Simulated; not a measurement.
# Pt4P8, PBE: a self-consistent calculation at fixed positions

Program: an electronic-structure code (development build), plane waves with its own PAW datasets. The cell is strained, with displaced atoms. It was generated, and needn't be a real material.

## Input

Lengths are in Å, energies in eV and positions fractional. Keys for the starting density, mixing and convergence are left out.

```yaml
crystal:
  lattice:
    - [5.934191, -0.197526, 0.032209]
    - [-0.197526, 5.773577, -0.087133]
    - [0.032209, -0.087133, 5.883713]
  atoms:
    - { symbol: Pt, position: [0.003405, 0.99907, 0.997075] }
    - { symbol: Pt, position: [0.501683, 0.993939, 0.501535] }
    - { symbol: Pt, position: [0.504991, 0.503763, 0.992383] }
    - { symbol: Pt, position: [0.995469, 0.509148, 0.500013] }
    - { symbol: P, position: [0.39817, 0.388143, 0.397837] }
    - { symbol: P, position: [0.100148, 0.598311, 0.891439] }
    - { symbol: P, position: [0.895411, 0.108783, 0.60821] }
    - { symbol: P, position: [0.607972, 0.894102, 0.098896] }
    - { symbol: P, position: [0.59829, 0.610387, 0.608473] }
    - { symbol: P, position: [0.88968, 0.389913, 0.109256] }
    - { symbol: P, position: [0.107962, 0.892188, 0.392344] }
    - { symbol: P, position: [0.389427, 0.100521, 0.890526] }
kpoints:
  mp_grid: { grid: [3, 3, 3], shift: [0.5, 0.5, 0.5] }
magnetization:
  spin_polarized: false
scf:
  occupations: { method: fermi_dirac }
  lower_state_search: "off"
hamiltonian:
  pseudopotentials: { kind: paw }
  xc: pbe
basis:
  ecutwfc: 420
```

## Result

- Free energy: -56145.0947 eV per cell, -4678.7579 eV per atom (its zero depends on the PAW datasets)
- Energy extrapolated to zero smearing: -56145.0906 eV per cell
- Valence electrons: 112
- k-points at the start of the run: 14
- Spin: not polarised

Electrons near each atom are the smooth valence density's integral over a sphere (radii in Å: Pt 1.40, P 1.39). The spheres may overlap, only waves up to 11 Å⁻¹ are summed, and the values aren't ionic charges.

| Atom | Electrons |
|---|---|
| Pt 1 | 17.16 |
| Pt 2 | 17.17 |
| Pt 3 | 17.16 |
| Pt 4 | 17.18 |
| P 5 | 4.73 |
| P 6 | 4.77 |
| P 7 | 4.74 |
| P 8 | 4.80 |
| P 9 | 4.89 |
| P 10 | 4.79 |
| P 11 | 4.79 |
| P 12 | 4.80 |

Long-wave Fourier components of the smooth valence density, as its integral over the cell times exp(-iG·r), in electrons:

| h k l | d, Å | Re | Im |
|---|---|---|---|
| 1 0 0 | 5.924 | -0.07 | 0.78 |
| 0 0 1 | 5.881 | -0.01 | 1.50 |
| 0 1 0 | 5.762 | 0.15 | 1.79 |
| 1 -1 0 | 4.276 | -0.02 | -0.93 |
| 1 0 1 | 4.193 | 0.27 | -0.76 |
| 0 1 -1 | 4.178 | 0.21 | -0.56 |
| 1 0 -1 | 4.154 | 0.03 | 0.51 |
| 0 1 1 | 4.057 | -0.01 | -1.08 |
| 1 1 0 | 3.998 | -0.06 | -1.20 |
| 1 -1 1 | 3.507 | 39.9 | 0.87 |
| 1 -1 -1 | 3.413 | 39.8 | -0.59 |
| 1 1 -1 | 3.328 | 38.7 | -1.46 |
| 1 1 1 | 3.285 | 38.6 | -0.55 |
| 2 0 0 | 2.962 | 46.0 | -0.67 |

This state isn't known to be the ground state.
